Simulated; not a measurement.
# F4Ni2, r2SCAN +U: a self-consistent calculation at fixed positions

Program: an electronic-structure code (development build), plane waves with its own PAW datasets. The cell is strained, with displaced atoms. It was generated, and needn't be a real material.

## Input

Lengths are in Å, energies in eV and positions fractional. Keys for the starting density, mixing and convergence are left out.

```yaml
crystal:
  lattice:
    - [4.437297, -0.00479, 0.033958]
    - [-0.00479, 4.493978, 0.015502]
    - [0.02252, 0.010281, 2.973114]
  atoms:
    - { symbol: F, position: [0.346821, 0.229739, 0.944108] }
    - { symbol: F, position: [0.198867, 0.807841, 0.519775] }
    - { symbol: F, position: [0.713819, 0.685281, 0.977048] }
    - { symbol: F, position: [0.79136, 0.140882, 0.485335] }
    - { symbol: Ni, position: [0.991418, 0.99021, 0.009008], spin: 2.0 }
    - { symbol: Ni, position: [0.500655, 0.524407, 0.52088], spin: -2.0 }
kpoints:
  mp_grid: { grid: [4, 4, 6], shift: [0.5, 0.0, 0.5] }
magnetization:
  spin_polarized: true
scf:
  occupations: { method: fermi_dirac, width: 0.0113 }
hamiltonian:
  pseudopotentials: { kind: paw }
  xc: r2scan
  hubbard:
    projectors: all-electron-ortho-atomic
    sites: [{ species: Ni, l: d, u_eff: 2.92 }]
basis:
  ecutwfc: 500
```

## Result

- Free energy: -14929.3487 eV per cell, -2488.2248 eV per atom (its zero depends on the PAW datasets)
- Energy extrapolated to zero smearing: -14929.3487 eV per cell
- Valence electrons: 64
- k-points at the start of the run: 48
- Spin: collinear
- Total spin moment of the cell: about 0.0 μB

Electrons near each atom are the smooth valence density's integral over a sphere (radii in Å: F 0.96, Ni 1.38). The spheres may overlap, only waves up to 11 Å⁻¹ are summed, and the values aren't ionic charges. The spin moments are the program's own, from other spheres that don't overlap.

| Atom | Electrons | Spin moment, μB |
|---|---|---|
| F 1 | 6.79 | -0.02 |
| F 2 | 6.86 | 0.02 |
| F 3 | 6.87 | -0.03 |
| F 4 | 6.85 | 0.05 |
| Ni 5 | 18.61 | 1.68 |
| Ni 6 | 17.95 | -1.68 |

Long-wave Fourier components of the smooth valence density, as its integral over the cell times exp(-iG·r), in electrons:

| h k l | d, Å | Re | Im |
|---|---|---|---|
| 0 1 0 | 4.494 | 4.77 | 3.79 |
| 1 0 0 | 4.437 | -1.42 | 1.95 |
| 1 -1 0 | 3.161 | 29.3 | -1.83 |
| 1 1 0 | 3.154 | 28.3 | 0.80 |
| 0 0 1 | 2.973 | -0.20 | 3.85 |
| 0 1 1 | 2.487 | 17.9 | -4.40 |
| 1 0 1 | 2.487 | 19.5 | -1.88 |
| 0 1 -1 | 2.471 | 18.0 | 0.44 |
| 1 0 -1 | 2.453 | 15.9 | 4.75 |
| 0 2 0 | 2.247 | 10.6 | -7.91 |
| 2 0 0 | 2.219 | 9.74 | 2.90 |
| 1 1 1 | 2.180 | -15.1 | -0.10 |
| 1 -1 1 | 2.172 | 15.0 | -3.67 |
| 1 -1 -1 | 2.159 | 11.8 | -8.39 |

This state isn't known to be the ground state.
